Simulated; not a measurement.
# Ba2Nb2P2F2, a composed functional: a self-consistent calculation at fixed positions

Program: an electronic-structure code (development build), plane waves with its own PAW datasets. The cell is a known structure type with other elements put in, then strained and with its atoms displaced. It was generated, and needn't be a real material.

## Input

Lengths are in Å, energies in eV and positions fractional. Keys for the starting density, mixing and convergence are left out.

```yaml
crystal:
  lattice:
    - [4.184964, 0.048574, -0.026232]
    - [0.048574, 4.149858, 0.029436]
    - [-0.059653, 0.066939, 9.551476]
  atoms:
    - { symbol: Ba, position: [0.274412, 0.246259, 0.332614] }
    - { symbol: Ba, position: [0.761182, 0.741165, 0.668017] }
    - { symbol: Nb, position: [0.247369, 0.722979, 0.997246] }
    - { symbol: Nb, position: [0.761191, 0.286619, 0.01095] }
    - { symbol: P, position: [0.719255, 0.790866, 0.134102] }
    - { symbol: P, position: [0.280186, 0.244229, 0.860605] }
    - { symbol: F, position: [0.222241, 0.723215, 0.511168] }
    - { symbol: F, position: [0.766778, 0.273543, 0.478613] }
kpoints:
  mp_grid: { grid: [3, 3, 1], shift: [0, 0, 0] }
magnetization:
  spin_polarized: false
scf:
  occupations: { method: fermi_dirac, width: 0.0445 }
hamiltonian:
  pseudopotentials: { kind: paw }
  xc: { exchange: pbe, correlation: pbe, exx: { coeff: 0.277 } }
basis:
  ecutwfc: 420
```

## Result

The hybrid ran on the mesh above. Its free energy and density were then corrected to a 4×4×2 mesh, by adding the change that a PBE run showed between the two meshes.

- Free energy: -24154.6294 eV per cell, -3019.3287 eV per atom (its zero depends on the PAW datasets)
- Valence electrons: 70
- k-points at the start of the run: 5
- Spin: not polarised

Electrons near each atom are the smooth valence density's integral over a sphere (radii in Å: Ba 1.40, Nb 1.40, P 1.39, F 0.96). The spheres may overlap, only waves up to 11 Å⁻¹ are summed, and the values aren't ionic charges.

| Atom | Electrons |
|---|---|
| Ba 1 | 7.39 |
| Ba 2 | 7.37 |
| Nb 3 | 11.64 |
| Nb 4 | 11.65 |
| P 5 | 5.08 |
| P 6 | 4.93 |
| F 7 | 6.76 |
| F 8 | 6.76 |

Long-wave Fourier components of the smooth valence density, as its integral over the cell times exp(-iG·r), in electrons:

| h k l | d, Å | Re | Im |
|---|---|---|---|
| 0 0 1 | 9.550 | 7.79 | -0.95 |
| 0 0 2 | 4.775 | 24.8 | -0.20 |
| 1 0 0 | 4.184 | 0.93 | 0.06 |
| 0 1 0 | 4.149 | -4.92 | -0.06 |
| 1 0 -1 | 3.850 | 1.00 | -0.89 |
| 0 1 1 | 3.825 | -7.39 | -0.50 |
| 1 0 1 | 3.814 | -3.92 | 0.92 |
| 0 1 -1 | 3.785 | 5.58 | 0.76 |
| 0 0 3 | 3.183 | 7.46 | -2.42 |
| 1 0 -2 | 3.167 | -6.82 | 0.66 |
| 0 1 2 | 3.154 | 6.83 | 0.32 |
| 1 0 2 | 3.127 | 11.5 | -0.79 |
| 0 1 -2 | 3.110 | -15.8 | 0.51 |
| 1 1 0 | 2.981 | 13.2 | 0.64 |

This state isn't known to be the ground state.
